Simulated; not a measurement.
# LaRh3B, a composed functional: a self-consistent calculation at fixed positions

Program: an electronic-structure code (development build), plane waves with its own PAW datasets. The cell is a known structure type with other elements put in, at an estimated volume. It was generated, and needn't be a real material.

## Input

Lengths are in Å, energies in eV and positions fractional. Keys for the starting density, mixing and convergence are left out.

```yaml
crystal:
  lattice:
    - [4.230959, 0.0, 0.0]
    - [0.0, 4.230959, 0.0]
    - [0.0, 0.0, 4.230959]
  atoms:
    - { symbol: La, position: [0.0, 0.0, 0.0] }
    - { symbol: Rh, position: [0.0, 0.5, 0.5] }
    - { symbol: Rh, position: [0.5, 0.0, 0.5] }
    - { symbol: Rh, position: [0.5, 0.5, 0.0] }
    - { symbol: B, position: [0.5, 0.5, 0.5] }
kpoints:
  mp_grid: { grid: [4, 4, 4], shift: [0.0, 0.0, 0.0] }
magnetization:
  spin_polarized: false
scf:
  occupations: { method: fermi_dirac }
  lower_state_search: "off"
hamiltonian:
  pseudopotentials: { kind: paw }
  xc:
    exchange: { pbe: { weight: 1.0, kappa: 1.156, mu: 0.1969 } }
    correlation: pbesol
basis:
  ecutwfc: 420
```

## Result

- Free energy: -25597.8883 eV per cell, -5119.5777 eV per atom (its zero depends on the PAW datasets)
- Energy extrapolated to zero smearing: -25597.8450 eV per cell
- Valence electrons: 65
- k-points at the start of the run: 10
- Spin: not polarised

Electrons near each atom are the smooth valence density's integral over a sphere (radii in Å: La 1.40, Rh 1.40, B 1.15). The spheres may overlap, only waves up to 11 Å⁻¹ are summed, and the values aren't ionic charges.

| Atom | Electrons |
|---|---|
| La 1 | 8.43 |
| Rh 2 | 16.47 |
| Rh 3 | 16.47 |
| Rh 4 | 16.47 |
| B 5 | 3.32 |

Long-wave Fourier components of the smooth valence density, as its integral over the cell times exp(-iG·r), in electrons:

| h k l | d, Å | Re | Im |
|---|---|---|---|
| 0 0 1 | 4.231 | -8.92 | 0.00 |
| 0 1 0 | 4.231 | -8.92 | 0.00 |
| 1 0 0 | 4.231 | -8.92 | 0.00 |
| 0 1 1 | 2.992 | -5.38 | 0.00 |
| 0 1 -1 | 2.992 | -5.38 | 0.00 |
| 1 0 1 | 2.992 | -5.38 | 0.00 |
| 1 0 -1 | 2.992 | -5.38 | 0.00 |
| 1 1 0 | 2.992 | -5.38 | 0.00 |
| 1 -1 0 | 2.992 | -5.38 | 0.00 |
| 1 1 1 | 2.443 | 27.9 | 0.00 |
| 1 1 -1 | 2.443 | 27.9 | 0.00 |
| 1 -1 1 | 2.443 | 27.9 | 0.00 |
| 1 -1 -1 | 2.443 | 27.9 | 0.00 |
| 0 0 2 | 2.115 | 24.0 | 0.00 |

This state isn't known to be the ground state.
